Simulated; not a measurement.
# RhGa2Ca, r2SCAN with spin-orbit coupling: a self-consistent calculation at fixed positions

Program: an electronic-structure code (development build), plane waves with its own PAW datasets. The cell is a known structure type with other elements put in, then strained and with its atoms displaced. It was generated, and needn't be a real material.

## Input

Lengths are in Å, energies in eV and positions fractional. Keys for the starting density, mixing and convergence are left out.

```yaml
crystal:
  lattice:
    - [-0.003998, 3.239388, 3.228617]
    - [3.226521, -0.000792, 3.225411]
    - [3.213774, 3.223434, 0.011955]
  atoms:
    - { symbol: Rh, position: [0.998544, 0.982185, 0.993924] }
    - { symbol: Ga, position: [0.232321, 0.251818, 0.265651] }
    - { symbol: Ga, position: [0.751026, 0.744321, 0.758485] }
    - { symbol: Ca, position: [0.503264, 0.490594, 0.520968] }
kpoints:
  mp_grid: { grid: [5, 5, 5], shift: [0.0, 0.0, 0.5] }
magnetization:
  noncollinear: true
  spin_orbit: true
scf:
  occupations: { method: fermi_dirac }
hamiltonian:
  pseudopotentials: { kind: paw_fr }
  xc: r2scan
basis:
  ecutwfc: 500
```

## Result

- Free energy: -15806.9548 eV per cell, -3951.7387 eV per atom (its zero depends on the PAW datasets)
- Energy extrapolated to zero smearing: -15806.9328 eV per cell
- Valence electrons: 53
- k-points at the start of the run: 63
- Spin: spinor wavefunctions, with every site's spin moment under 0.01 μB

Electrons near each atom are the smooth valence density's integral over a sphere (radii in Å: Rh 1.40, Ga 1.40, Ca 1.40). The spheres may overlap, only waves up to 11 Å⁻¹ are summed, and the values aren't ionic charges.

| Atom | Electrons |
|---|---|
| Rh 1 | 16.22 |
| Ga 2 | 12.07 |
| Ga 3 | 12.07 |
| Ca 4 | 8.77 |

Long-wave Fourier components of the smooth valence density, as its integral over the cell times exp(-iG·r), in electrons:

| h k l | d, Å | Re | Im |
|---|---|---|---|
| 1 0 0 | 3.733 | 7.11 | 0.32 |
| 0 1 0 | 3.728 | 5.38 | 1.01 |
| 1 1 1 | 3.727 | 5.53 | 2.64 |
| 0 0 1 | 3.708 | 5.51 | 1.40 |
| 1 0 1 | 3.232 | -1.59 | 0.07 |
| 0 1 1 | 3.222 | -1.63 | 2.47 |
| 1 1 0 | 3.221 | -1.58 | 0.39 |
| 1 -1 0 | 2.288 | 27.4 | -0.55 |
| 2 1 1 | 2.287 | 27.4 | 1.49 |
| 1 2 1 | 2.281 | 27.2 | 2.01 |
| 0 1 -1 | 2.276 | 27.3 | 2.72 |
| 1 1 2 | 2.276 | 27.1 | -0.70 |
| 1 0 -1 | 2.275 | 27.2 | 2.18 |
| 2 0 1 | 1.952 | 1.62 | 0.92 |

This state isn't known to be the ground state.
